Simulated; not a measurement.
# Sb6Mn6Sc, PBE: a self-consistent calculation at fixed positions

Program: an electronic-structure code (development build), plane waves with its own PAW datasets. The cell is a known structure type with other elements put in, then strained and with its atoms displaced. It was generated, and needn't be a real material.

## Input

Lengths are in Å, energies in eV and positions fractional. Keys for the starting density, mixing and convergence are left out.

```yaml
crystal:
  lattice:
    - [5.693791, -0.034072, -0.006182]
    - [-2.876403, 4.94251, 0.009925]
    - [-0.009674, 0.012348, 8.939573]
  atoms:
    - { symbol: Sb, position: [0.037071, 0.979238, 0.167232] }
    - { symbol: Sb, position: [0.023816, 0.018413, 0.839677] }
    - { symbol: Mn, position: [0.535428, 0.044132, 0.257442] }
    - { symbol: Mn, position: [0.53358, 0.530762, 0.248472] }
    - { symbol: Mn, position: [0.001277, 0.50535, 0.272342] }
    - { symbol: Mn, position: [0.061636, 0.516911, 0.738111] }
    - { symbol: Mn, position: [0.519776, 0.501519, 0.75207] }
    - { symbol: Mn, position: [0.49173, 0.98452, 0.758379] }
    - { symbol: Sc, position: [0.006968, 0.041265, 0.469559] }
    - { symbol: Sb, position: [0.315042, 0.651687, 0.005368] }
    - { symbol: Sb, position: [0.637757, 0.348561, 0.00172] }
    - { symbol: Sb, position: [0.319312, 0.68504, 0.490141] }
    - { symbol: Sb, position: [0.678907, 0.302129, 0.510899] }
kpoints:
  mp_grid: { grid: [4, 4, 2], shift: [0.0, 0.0, 0.5] }
magnetization:
  spin_polarized: false
scf:
  occupations: { method: gaussian, width: 0.2413 }
  lower_state_search: "off"
hamiltonian:
  pseudopotentials: { kind: paw }
  xc: pbe
basis:
  ecutwfc: 420
```

## Result

- Free energy: -64431.4435 eV per cell, -4956.2649 eV per atom (its zero depends on the PAW datasets)
- Energy extrapolated to zero smearing: -64431.0184 eV per cell
- Valence electrons: 191
- k-points at the start of the run: 16
- Spin: not polarised

Electrons near each atom are the smooth valence density's integral over a sphere (radii in Å: Sb 1.40, Mn 1.40, Sc 1.40). The spheres may overlap, only waves up to 11 Å⁻¹ are summed, and the values aren't ionic charges.

| Atom | Electrons |
|---|---|
| Sb 1 | 13.15 |
| Sb 2 | 13.05 |
| Mn 3 | 14.49 |
| Mn 4 | 14.41 |
| Mn 5 | 14.55 |
| Mn 6 | 14.49 |
| Mn 7 | 14.38 |
| Mn 8 | 14.43 |
| Sc 9 | 9.44 |
| Sb 10 | 13.13 |
| Sb 11 | 13.15 |
| Sb 12 | 13.28 |
| Sb 13 | 13.26 |

Long-wave Fourier components of the smooth valence density, as its integral over the cell times exp(-iG·r), in electrons:

| h k l | d, Å | Re | Im |
|---|---|---|---|
| 0 0 1 | 8.940 | 1.78 | -2.70 |
| 1 -1 0 | 4.955 | -19.6 | -2.15 |
| 0 1 0 | 4.925 | -16.5 | -0.25 |
| 1 0 0 | 4.904 | -16.8 | -5.31 |
| 0 0 2 | 4.470 | -32.2 | 6.63 |
| 1 -1 -1 | 4.340 | 18.7 | -5.23 |
| 1 -1 1 | 4.328 | 7.98 | -6.60 |
| 0 1 1 | 4.319 | 1.70 | 1.25 |
| 0 1 -1 | 4.309 | 1.10 | 3.78 |
| 1 0 -1 | 4.300 | -8.27 | -0.49 |
| 1 0 1 | 4.299 | 4.89 | -6.04 |
| 1 -1 -2 | 3.324 | 2.20 | 1.10 |
| 0 1 2 | 3.314 | 2.14 | 0.14 |
| 1 -1 2 | 3.314 | -5.93 | 1.77 |

This state isn't known to be the ground state.
